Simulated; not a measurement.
# Sr2F2Zn2P2, r2SCAN: a self-consistent calculation at fixed positions

Program: an electronic-structure code (development build), plane waves with its own PAW datasets. The cell is strained, with displaced atoms. It was generated, and needn't be a real material.

## Input

Lengths are in Å, energies in eV and positions fractional. Keys for the starting density, mixing and convergence are left out.

```yaml
crystal:
  lattice:
    - [4.066418, 0.08775, 0.06019]
    - [0.08775, 3.990852, 0.016902]
    - [0.134538, 0.037781, 9.229368]
  atoms:
    - { symbol: Sr, position: [0.256494, 0.232547, 0.339183], spin: 0.125 }
    - { symbol: Sr, position: [0.726433, 0.760678, 0.663924], spin: 0.125 }
    - { symbol: F, position: [0.286761, 0.759036, 0.509019], spin: 0.125 }
    - { symbol: F, position: [0.744109, 0.228525, 0.50202], spin: 0.125 }
    - { symbol: Zn, position: [0.258332, 0.722877, 0.993177], spin: 0.125 }
    - { symbol: Zn, position: [0.755299, 0.26977, 0.005631], spin: 0.125 }
    - { symbol: P, position: [0.763838, 0.758596, 0.151003], spin: 0.125 }
    - { symbol: P, position: [0.26919, 0.263313, 0.849302], spin: 0.125 }
kpoints:
  mp_grid: { grid: [5, 5, 2], shift: [0.0, 0.5, 0.0] }
magnetization:
  spin_polarized: true
scf:
  occupations: { method: fermi_dirac, width: 0.0261 }
hamiltonian:
  pseudopotentials: { kind: paw }
  xc: r2scan
basis:
  ecutwfc: 500
total_charge: -1.0
```

## Result

- Free energy: -16899.7701 eV per cell, -2112.4713 eV per atom (its zero depends on the PAW datasets)
- Energy extrapolated to zero smearing: -16899.7663 eV per cell
- Valence electrons: 69
- k-points at the start of the run: 26
- Spin: collinear, with every site's spin moment under 0.01 μB

Electrons near each atom are the smooth valence density's integral over a sphere (radii in Å: Sr 1.40, F 0.96, Zn 1.40, P 1.39). The spheres may overlap, only waves up to 11 Å⁻¹ are summed, and the values aren't ionic charges.

| Atom | Electrons |
|---|---|
| Sr 1 | 8.08 |
| Sr 2 | 8.12 |
| F 3 | 6.78 |
| F 4 | 6.77 |
| Zn 5 | 11.58 |
| Zn 6 | 11.55 |
| P 7 | 4.70 |
| P 8 | 4.75 |

Long-wave Fourier components of the smooth valence density, as its integral over the cell times exp(-iG·r), in electrons:

| h k l | d, Å | Re | Im |
|---|---|---|---|
| 0 0 1 | 9.226 | 5.23 | 0.66 |
| 0 0 2 | 4.613 | 24.5 | -0.62 |
| 1 0 0 | 4.062 | -3.15 | 0.13 |
| 0 1 0 | 3.988 | -0.65 | 0.02 |
| 1 0 1 | 3.758 | -2.44 | -1.17 |
| 1 0 -1 | 3.679 | 6.30 | 1.07 |
| 0 1 1 | 3.671 | -10.8 | -0.54 |
| 0 1 -1 | 3.651 | 1.81 | 0.48 |
| 1 0 2 | 3.094 | 11.8 | 0.20 |
| 0 0 3 | 3.075 | 11.6 | 1.10 |
| 0 1 2 | 3.028 | 9.24 | -0.41 |
| 0 1 -2 | 3.006 | -12.6 | -0.09 |
| 1 0 -2 | 3.006 | -13.7 | -0.13 |
| 1 1 0 | 2.910 | 14.8 | -1.01 |

This state isn't known to be the ground state.
